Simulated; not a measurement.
# Ba2I2F2, RPBE: a self-consistent calculation at fixed positions

Program: an electronic-structure code (development build), plane waves with its own PAW datasets. The cell is strained, with displaced atoms. It was generated, and needn't be a real material.

## Input

Lengths are in Å, energies in eV and positions fractional. Keys for the starting density, mixing and convergence are left out.

```yaml
crystal:
  lattice:
    - [4.687675, 0.075006, -0.023335]
    - [0.075006, 4.691095, -0.059844]
    - [-0.039922, -0.102381, 8.043936]
  atoms:
    - { symbol: Ba, position: [0.233667, 0.28347, 0.185575] }
    - { symbol: Ba, position: [0.733458, 0.795234, 0.805767] }
    - { symbol: I, position: [0.257136, 0.246003, 0.680999] }
    - { symbol: I, position: [0.687505, 0.770367, 0.332011] }
    - { symbol: F, position: [0.694245, 0.276256, 0.977587] }
    - { symbol: F, position: [0.267476, 0.746631, 0.000668] }
kpoints:
  mp_grid: { grid: [4, 4, 3], shift: [0.5, 0.5, 0.5] }
magnetization:
  spin_polarized: false
scf:
  occupations: { method: cold, width: 0.025 }
  lower_state_search: "off"
hamiltonian:
  pseudopotentials: { kind: paw }
  xc: rpbe
basis:
  ecutwfc: 420
```

## Result

- Free energy: -28594.2772 eV per cell, -4765.7129 eV per atom (its zero depends on the PAW datasets)
- Energy extrapolated to zero smearing: -28594.2772 eV per cell
- Valence electrons: 68
- k-points at the start of the run: 24
- Spin: not polarised

Electrons near each atom are the smooth valence density's integral over a sphere (radii in Å: Ba 1.40, I 1.40, F 0.96). The spheres may overlap, only waves up to 11 Å⁻¹ are summed, and the values aren't ionic charges.

| Atom | Electrons |
|---|---|
| Ba 1 | 7.33 |
| Ba 2 | 7.35 |
| I 3 | 15.21 |
| I 4 | 15.20 |
| F 5 | 6.69 |
| F 6 | 6.69 |

Long-wave Fourier components of the smooth valence density, as the integral over the cell of the density times exp(-iG·r), in electrons:

| h k l | d, Å | Re | Im |
|---|---|---|---|
| 0 0 1 | 8.042 | 5.41 | 1.72 |
| 0 1 0 | 4.688 | 1.31 | -0.12 |
| 1 0 0 | 4.686 | -8.76 | -1.38 |
| 0 1 -1 | 4.095 | -15.8 | -2.18 |
| 1 0 -1 | 4.065 | -11.2 | -3.50 |
| 1 0 1 | 4.032 | 10.8 | 1.28 |
| 0 0 2 | 4.021 | -9.88 | 2.46 |
| 0 1 1 | 4.006 | 11.7 | 0.15 |
| 1 1 0 | 3.368 | -18.5 | -0.96 |
| 1 -1 0 | 3.263 | 16.9 | 5.26 |
| 1 1 -1 | 3.135 | 20.9 | 2.20 |
| 0 1 -2 | 3.091 | 17.9 | -0.39 |
| 1 1 1 | 3.079 | 14.8 | 2.16 |
| 1 0 -2 | 3.066 | 22.4 | 5.05 |

This state isn't known to be the ground state.
